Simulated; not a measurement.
# MgLiSnPd, a composed functional: a self-consistent calculation at fixed positions

Program: an electronic-structure code (development build), plane waves with its own PAW datasets. The cell is a known structure type with other elements put in, then strained and with its atoms displaced. It was generated, and needn't be a real material.

## Input

Lengths are in Å, energies in eV and positions fractional. Keys for the starting density, mixing and convergence are left out.

```yaml
crystal:
  lattice:
    - [-0.00299, 3.211443, 3.174251]
    - [3.154893, 0.006725, 3.164536]
    - [3.142139, 3.188975, 0.019479]
  atoms:
    - { symbol: Mg, position: [0.487266, 0.504842, 0.496949] }
    - { symbol: Li, position: [0.74082, 0.757883, 0.762011] }
    - { symbol: Sn, position: [0.995894, 0.00889, 0.009032] }
    - { symbol: Pd, position: [0.235754, 0.265518, 0.247986] }
kpoints:
  mp_grid: { grid: [5, 5, 5], shift: [0.5, 0.5, 0.0] }
magnetization:
  spin_polarized: false
scf:
  occupations: { method: fermi_dirac, width: 0.1078 }
  lower_state_search: "off"
hamiltonian:
  pseudopotentials: { kind: paw }
  xc: { exchange: { rpbe: 0.36, rpw86: 0.64 }, correlation: pbesol }
basis:
  ecutwfc: 420
```

## Result

- Free energy: -15222.5490 eV per cell, -3805.6373 eV per atom (its zero depends on the PAW datasets)
- Energy extrapolated to zero smearing: -15222.5228 eV per cell
- Valence electrons: 45
- k-points at the start of the run: 63
- Spin: not polarised

Electrons near each atom are the smooth valence density's integral over a sphere (radii in Å: Mg 1.40, Li 1.40, Sn 1.40, Pd 1.40). The spheres may overlap, only waves up to 11 Å⁻¹ are summed, and the values aren't ionic charges.

| Atom | Electrons |
|---|---|
| Mg 1 | 9.11 |
| Li 2 | 2.95 |
| Sn 3 | 12.47 |
| Pd 4 | 17.49 |

Long-wave Fourier components of the smooth valence density, as the integral over the cell of the density times exp(-iG·r), in electrons:

| h k l | d, Å | Re | Im |
|---|---|---|---|
| 1 0 0 | 3.672 | 2.92 | -11.6 |
| 1 1 1 | 3.668 | 1.59 | 9.95 |
| 0 1 0 | 3.658 | 0.59 | -11.5 |
| 0 0 1 | 3.638 | 2.11 | -12.0 |
| 1 0 1 | 3.197 | 1.75 | -0.76 |
| 1 1 0 | 3.159 | 1.72 | 0.19 |
| 0 1 1 | 3.150 | 1.73 | 0.23 |
| 2 1 1 | 2.258 | 22.4 | 1.35 |
| 1 -1 0 | 2.249 | 22.2 | 2.95 |
| 1 1 2 | 2.238 | 22.2 | -0.39 |
| 0 1 -1 | 2.237 | 22.2 | -1.20 |
| 1 2 1 | 2.234 | 22.1 | -1.59 |
| 1 0 -1 | 2.227 | 22.1 | 1.73 |
| 2 0 1 | 1.930 | -1.85 | 4.33 |

This state isn't known to be the ground state.
